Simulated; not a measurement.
# TiGe, PBE: a self-consistent calculation at fixed positions

Program: an electronic-structure code (development build), plane waves with its own PAW datasets. The cell is a known structure type with other elements put in, then strained and with its atoms displaced. It was generated, and needn't be a real material.

## Input

Lengths are in Å, energies in eV and positions fractional. Keys for the starting density, mixing and convergence are left out.

```yaml
crystal:
  lattice:
    - [-0.030334, 2.604771, 2.648971]
    - [2.63519, -0.007876, 2.626513]
    - [2.648689, 2.595813, -0.021376]
  atoms:
    - { symbol: Ti, position: [0.01479, 0.969807, 0.019738] }
    - { symbol: Ge, position: [0.5077, 0.525144, 0.529558] }
kpoints:
  mp_grid: { grid: [6, 6, 6], shift: [0.0, 0.0, 0.5] }
magnetization:
  spin_polarized: false
scf:
  occupations: { method: fermi_dirac }
  lower_state_search: "off"
hamiltonian:
  pseudopotentials: { kind: paw }
  xc: pbe
basis:
  ecutwfc: 420
```

## Result

- Free energy: -6795.4226 eV per cell, -3397.7113 eV per atom (its zero depends on the PAW datasets)
- Energy extrapolated to zero smearing: -6795.4083 eV per cell
- Valence electrons: 26
- k-points at the start of the run: 108
- Spin: not polarised

Electrons near each atom are the smooth valence density's integral over a sphere (radii in Å: Ti 1.40, Ge 1.40). The spheres may overlap, only waves up to 11 Å⁻¹ are summed, and the values aren't ionic charges.

| Atom | Electrons |
|---|---|
| Ti 1 | 10.85 |
| Ge 2 | 13.28 |

Long-wave Fourier components of the smooth valence density, as its integral over the cell times exp(-iG·r), in electrons:

| h k l | d, Å | Re | Im |
|---|---|---|---|
| 1 0 0 | 3.068 | -2.47 | -0.21 |
| 0 0 1 | 3.054 | -2.33 | 0.91 |
| 0 1 0 | 3.034 | -2.46 | 2.95 |
| 1 1 1 | 3.021 | -1.71 | 3.56 |
| 0 1 1 | 2.657 | 14.9 | -2.60 |
| 1 1 0 | 2.648 | 15.2 | -1.21 |
| 1 0 1 | 2.604 | 14.8 | -3.43 |
| 1 0 -1 | 1.891 | 11.3 | 1.09 |
| 1 -1 0 | 1.866 | 11.0 | -0.47 |
| 1 2 1 | 1.860 | 10.2 | -2.88 |
| 2 1 1 | 1.857 | 10.5 | -3.44 |
| 0 1 -1 | 1.857 | 11.0 | 1.54 |
| 1 1 2 | 1.854 | 10.0 | -4.39 |
| 1 -1 -1 | 1.609 | -2.26 | -2.27 |

This state isn't known to be the ground state.
